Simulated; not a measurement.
# Sb4Pb2Te4S4, revPBE: a self-consistent calculation at fixed positions

Program: an electronic-structure code (development build), plane waves with its own PAW datasets. The cell is a known structure type with other elements put in, at an estimated volume. It was generated, and needn't be a real material.

## Input

Lengths are in Å, energies in eV and positions fractional. Keys for the starting density, mixing and convergence are left out.

```yaml
crystal:
  lattice:
    - [4.176216, 0.0, 0.0]
    - [-2.088108, 3.616715, 0.0]
    - [-2.088108, 1.205572, 26.30544]
  atoms:
    - { symbol: Sb, position: [0.93615, 0.06385, 0.80845] }
    - { symbol: Sb, position: [0.06385, 0.93615, 0.19155] }
    - { symbol: Sb, position: [0.14517, 0.85483, 0.43551] }
    - { symbol: Sb, position: [0.85483, 0.14517, 0.56449] }
    - { symbol: Pb, position: [0.64551, 0.35449, 0.93653] }
    - { symbol: Pb, position: [0.35449, 0.64551, 0.06347] }
    - { symbol: Te, position: [0.58074, 0.41926, 0.74222] }
    - { symbol: Te, position: [0.41926, 0.58074, 0.25778] }
    - { symbol: Te, position: [0.78975, 0.21025, 0.36925] }
    - { symbol: Te, position: [0.21025, 0.78975, 0.63075] }
    - { symbol: S, position: [0.2912, 0.7088, 0.8736] }
    - { symbol: S, position: [0.7088, 0.2912, 0.1264] }
    - { symbol: S, position: [0.0, 0.0, 0.0] }
    - { symbol: S, position: [0.5, 0.5, 0.5] }
kpoints:
  mp_grid: { grid: [5, 5, 1], shift: [0.0, 0.0, 0.0] }
magnetization:
  spin_polarized: false
scf:
  occupations: { method: fermi_dirac }
  lower_state_search: "off"
hamiltonian:
  pseudopotentials: { kind: paw }
  xc: revpbe
basis:
  ecutwfc: 420
```

## Result

- Free energy: -81364.1414 eV per cell, -5811.7244 eV per atom (its zero depends on the PAW datasets)
- Energy extrapolated to zero smearing: -81364.1333 eV per cell
- Valence electrons: 176
- k-points at the start of the run: 9
- Spin: not polarised

Electrons near each atom are the smooth valence density's integral over a sphere (radii in Å: Sb 1.40, Pb 1.40, Te 1.40, S 1.32). The spheres may overlap, only waves up to 11 Å⁻¹ are summed, and the values aren't ionic charges.

| Atom | Electrons |
|---|---|
| Sb 1 | 12.88 |
| Sb 2 | 12.88 |
| Sb 3 | 12.88 |
| Sb 4 | 12.88 |
| Pb 5 | 11.88 |
| Pb 6 | 11.88 |
| Te 7 | 14.05 |
| Te 8 | 14.05 |
| Te 9 | 14.05 |
| Te 10 | 14.05 |
| S 11 | 5.24 |
| S 12 | 5.24 |
| S 13 | 5.28 |
| S 14 | 5.20 |

Long-wave Fourier components of the smooth valence density, as its integral over the cell times exp(-iG·r), in electrons:

| h k l | d, Å | Re | Im |
|---|---|---|---|
| 0 0 1 | 26.305 | -5.95 | 0.00 |
| 0 0 2 | 13.153 | -4.49 | 0.00 |
| 0 0 3 | 8.768 | -5.43 | 0.00 |
| 0 0 4 | 6.576 | 0.53 | 0.00 |
| 0 0 5 | 5.261 | 27.5 | 0.00 |
| 0 0 6 | 4.384 | -27.8 | 0.00 |
| 0 0 7 | 3.758 | -14.8 | 0.00 |
| 1 0 0 | 3.613 | 4.88 | 0.00 |
| 1 -1 -1 | 3.613 | 4.88 | 0.00 |
| 0 1 0 | 3.613 | 4.88 | 0.00 |
| 1 0 -1 | 3.602 | -2.20 | 0.00 |
| 0 1 1 | 3.602 | -2.20 | 0.00 |
| 1 -1 0 | 3.602 | -2.19 | 0.00 |
| 0 1 -1 | 3.557 | -20.9 | 0.00 |

This state isn't known to be the ground state.
